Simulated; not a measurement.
# La3GaBr3, a composed functional: a self-consistent calculation at fixed positions

Program: an electronic-structure code (development build), plane waves with its own PAW datasets. The cell is a known structure type with other elements put in, at an estimated volume. It was generated, and needn't be a real material.

## Input

Lengths are in Å, energies in eV and positions fractional. Keys for the starting density, mixing and convergence are left out.

```yaml
crystal:
  lattice:
    - [6.095191, 0.0, 0.0]
    - [0.0, 6.095191, 0.0]
    - [0.0, 0.0, 6.095191]
  atoms:
    - { symbol: La, position: [0.5, 0.5, 0.0] }
    - { symbol: La, position: [0.0, 0.5, 0.5] }
    - { symbol: La, position: [0.5, 0.0, 0.5] }
    - { symbol: Ga, position: [0.5, 0.5, 0.5] }
    - { symbol: Br, position: [0.5, 0.0, 0.0] }
    - { symbol: Br, position: [0.0, 0.5, 0.0] }
    - { symbol: Br, position: [0.0, 0.0, 0.5] }
kpoints:
  mp_grid: { grid: [2, 2, 2], shift: [0, 0, 0] }
magnetization:
  spin_polarized: false
scf:
  occupations: { method: fermi_dirac, width: 0.149 }
hamiltonian:
  pseudopotentials: { kind: paw }
  xc:
    exchange: pbe
    correlation: pbe
    exx: { coeff: 0.258, omega: 0.249 }
basis:
  ecutwfc: 420
```

## Result

The hybrid ran on the mesh above. Its free energy and density were then corrected to a 3×3×3 mesh, by adding the change that a PBE run showed between the two meshes.

- Free energy: -30913.5283 eV per cell, -4416.2183 eV per atom (its zero depends on the PAW datasets)
- Valence electrons: 67
- k-points at the start of the run: 4
- Spin: not polarised

Electrons near each atom are the smooth valence density's integral over a sphere (radii in Å: La 1.40, Ga 1.40, Br 1.40). The spheres may overlap, only waves up to 11 Å⁻¹ are summed, and the values aren't ionic charges.

| Atom | Electrons |
|---|---|
| La 1 | 8.17 |
| La 2 | 8.17 |
| La 3 | 8.17 |
| Ga 4 | 12.12 |
| Br 5 | 6.17 |
| Br 6 | 6.17 |
| Br 7 | 6.17 |

Long-wave Fourier components of the smooth valence density, as its integral over the cell times exp(-iG·r), in electrons:

| h k l | d, Å | Re | Im |
|---|---|---|---|
| 0 0 1 | 6.095 | -14.6 | 0.00 |
| 0 1 0 | 6.095 | -14.6 | 0.00 |
| 1 0 0 | 6.095 | -14.6 | 0.00 |
| 0 1 1 | 4.310 | 0.07 | 0.00 |
| 0 1 -1 | 4.310 | 0.07 | 0.00 |
| 1 0 1 | 4.310 | 0.07 | 0.00 |
| 1 0 -1 | 4.310 | 0.07 | 0.00 |
| 1 1 0 | 4.310 | 0.07 | 0.00 |
| 1 -1 0 | 4.310 | 0.07 | 0.00 |
| 1 1 1 | 3.519 | -5.85 | 0.00 |
| 1 1 -1 | 3.519 | -5.85 | 0.00 |
| 1 -1 1 | 3.519 | -5.85 | 0.00 |
| 1 -1 -1 | 3.519 | -5.85 | 0.00 |
| 0 0 2 | 3.048 | 30.1 | 0.00 |

This state isn't known to be the ground state.
